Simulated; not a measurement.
# I6Y2, r2SCAN: a self-consistent calculation at fixed positions

Program: an electronic-structure code (development build), plane waves with its own PAW datasets. The cell is a known structure type with other elements put in, at an estimated volume. It was generated, and needn't be a real material.

## Input

Lengths are in Å, energies in eV and positions fractional. Keys for the starting density, mixing and convergence are left out.

```yaml
crystal:
  lattice:
    - [4.359449, 0.0, 0.0]
    - [2.179724, -7.053173, 0.0]
    - [0.0, 0.0, -10.071795]
  atoms:
    - { symbol: I, position: [0.3571, 0.2858, 0.9354] }
    - { symbol: I, position: [0.6429, 0.7142, 0.4354] }
    - { symbol: I, position: [0.6429, 0.7142, 0.0646] }
    - { symbol: I, position: [0.3571, 0.2858, 0.5646] }
    - { symbol: I, position: [0.0812, 0.8376, 0.75] }
    - { symbol: I, position: [0.9188, 0.1624, 0.25] }
    - { symbol: "Y", position: [0.7439, 0.5122, 0.75] }
    - { symbol: "Y", position: [0.2561, 0.4878, 0.25] }
kpoints:
  mp_grid: { grid: [4, 3, 2], shift: [0.5, 0.0, 0.0] }
magnetization:
  spin_polarized: false
scf:
  occupations: { method: fermi_dirac }
  lower_state_search: "off"
hamiltonian:
  pseudopotentials: { kind: paw }
  xc: r2scan
basis:
  ecutwfc: 500
```

## Result

- Free energy: -52899.9507 eV per cell, -6612.4938 eV per atom (its zero depends on the PAW datasets)
- Energy extrapolated to zero smearing: -52899.9507 eV per cell
- Valence electrons: 124
- k-points at the start of the run: 12
- Spin: not polarised

Electrons near each atom are the smooth valence density's integral over a sphere (radii in Å: I 1.40, Y 1.40). The spheres may overlap, only waves up to 11 Å⁻¹ are summed, and the values aren't ionic charges.

| Atom | Electrons |
|---|---|
| I 1 | 15.11 |
| I 2 | 15.11 |
| I 3 | 15.11 |
| I 4 | 15.11 |
| I 5 | 15.12 |
| I 6 | 15.12 |
| Y 7 | 8.57 |
| Y 8 | 8.57 |

Long-wave Fourier components of the smooth valence density, as the integral over the cell of the density times exp(-iG·r), in electrons:

| h k l | d, Å | Re | Im |
|---|---|---|---|
| 0 1 0 | 7.053 | -15.7 | 0.00 |
| 0 1 1 | 5.777 | -3.77 | 0.00 |
| 0 1 -1 | 5.777 | 3.77 | 0.00 |
| 0 0 2 | 5.036 | -5.08 | 0.00 |
| 1 0 0 | 4.165 | -9.97 | 0.00 |
| 1 1 0 | 4.165 | -9.97 | 0.00 |
| 0 1 2 | 4.098 | -7.32 | 0.00 |
| 0 1 -2 | 4.098 | -7.32 | 0.00 |
| 1 0 1 | 3.849 | 14.1 | 0.00 |
| 1 0 -1 | 3.849 | -14.1 | 0.00 |
| 1 1 1 | 3.849 | -14.1 | 0.00 |
| 1 1 -1 | 3.849 | 14.1 | 0.00 |
| 0 2 0 | 3.527 | -39.7 | 0.00 |
| 0 2 1 | 3.328 | -25.5 | 0.00 |

This state isn't known to be the ground state.
